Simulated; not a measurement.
# BaNbO3, r2SCAN: a self-consistent calculation at fixed positions

Program: an electronic-structure code (development build), plane waves with its own PAW datasets. The cell is strained, with displaced atoms. It was generated, and needn't be a real material.

## Input

Lengths are in Å, energies in eV and positions fractional. Keys for the starting density, mixing and convergence are left out.

```yaml
crystal:
  lattice:
    - [4.032413, -0.025406, -0.03373]
    - [-0.025406, 3.98644, -0.034874]
    - [-0.03373, -0.034874, 3.976904]
  atoms:
    - { symbol: Ba, position: [0.509748, 0.502186, 0.491051] }
    - { symbol: Nb, position: [0.001629, 0.003481, 0.008835] }
    - { symbol: O, position: [0.000526, 0.988384, 0.509111] }
    - { symbol: O, position: [0.506107, 0.006783, 0.999175] }
    - { symbol: O, position: [0.008136, 0.511491, 0.005275] }
kpoints:
  mp_grid: { grid: [5, 5, 5], shift: [0.0, 0.5, 0.0] }
magnetization:
  spin_polarized: false
scf:
  occupations: { method: fermi_dirac }
  lower_state_search: "off"
hamiltonian:
  pseudopotentials: { kind: paw }
  xc: r2scan
basis:
  ecutwfc: 500
```

## Result

- Free energy: -12241.2974 eV per cell, -2448.2595 eV per atom (its zero depends on the PAW datasets)
- Energy extrapolated to zero smearing: -12241.2697 eV per cell
- Valence electrons: 41
- k-points at the start of the run: 63
- Spin: not polarised

Electrons near each atom are the smooth valence density's integral over a sphere (radii in Å: Ba 1.40, Nb 1.40, O 0.95). The spheres may overlap, only waves up to 11 Å⁻¹ are summed, and the values aren't ionic charges.

| Atom | Electrons |
|---|---|
| Ba 1 | 7.46 |
| Nb 2 | 12.17 |
| O 3 | 5.84 |
| O 4 | 5.82 |
| O 5 | 5.84 |

Long-wave Fourier components of the smooth valence density, as the integral over the cell of the density times exp(-iG·r), in electrons:

| h k l | d, Å | Re | Im |
|---|---|---|---|
| 1 0 0 | 4.032 | 8.57 | 0.15 |
| 0 1 0 | 3.986 | 8.56 | 0.42 |
| 0 0 1 | 3.976 | 8.55 | -0.62 |
| 1 0 -1 | 2.855 | 5.05 | -0.20 |
| 1 -1 0 | 2.853 | 5.05 | -0.52 |
| 0 1 -1 | 2.840 | 5.04 | -0.61 |
| 1 1 0 | 2.816 | 4.94 | 0.77 |
| 1 0 1 | 2.807 | 4.86 | -0.38 |
| 0 1 1 | 2.790 | 4.82 | -0.13 |
| 1 1 -1 | 2.325 | -7.96 | 0.54 |
| 1 -1 1 | 2.319 | -7.97 | 0.27 |
| 1 -1 -1 | 2.317 | -7.99 | 0.38 |
| 1 1 1 | 2.272 | -7.75 | 0.42 |
| 2 0 0 | 2.016 | 14.0 | -0.77 |

This state isn't known to be the ground state.
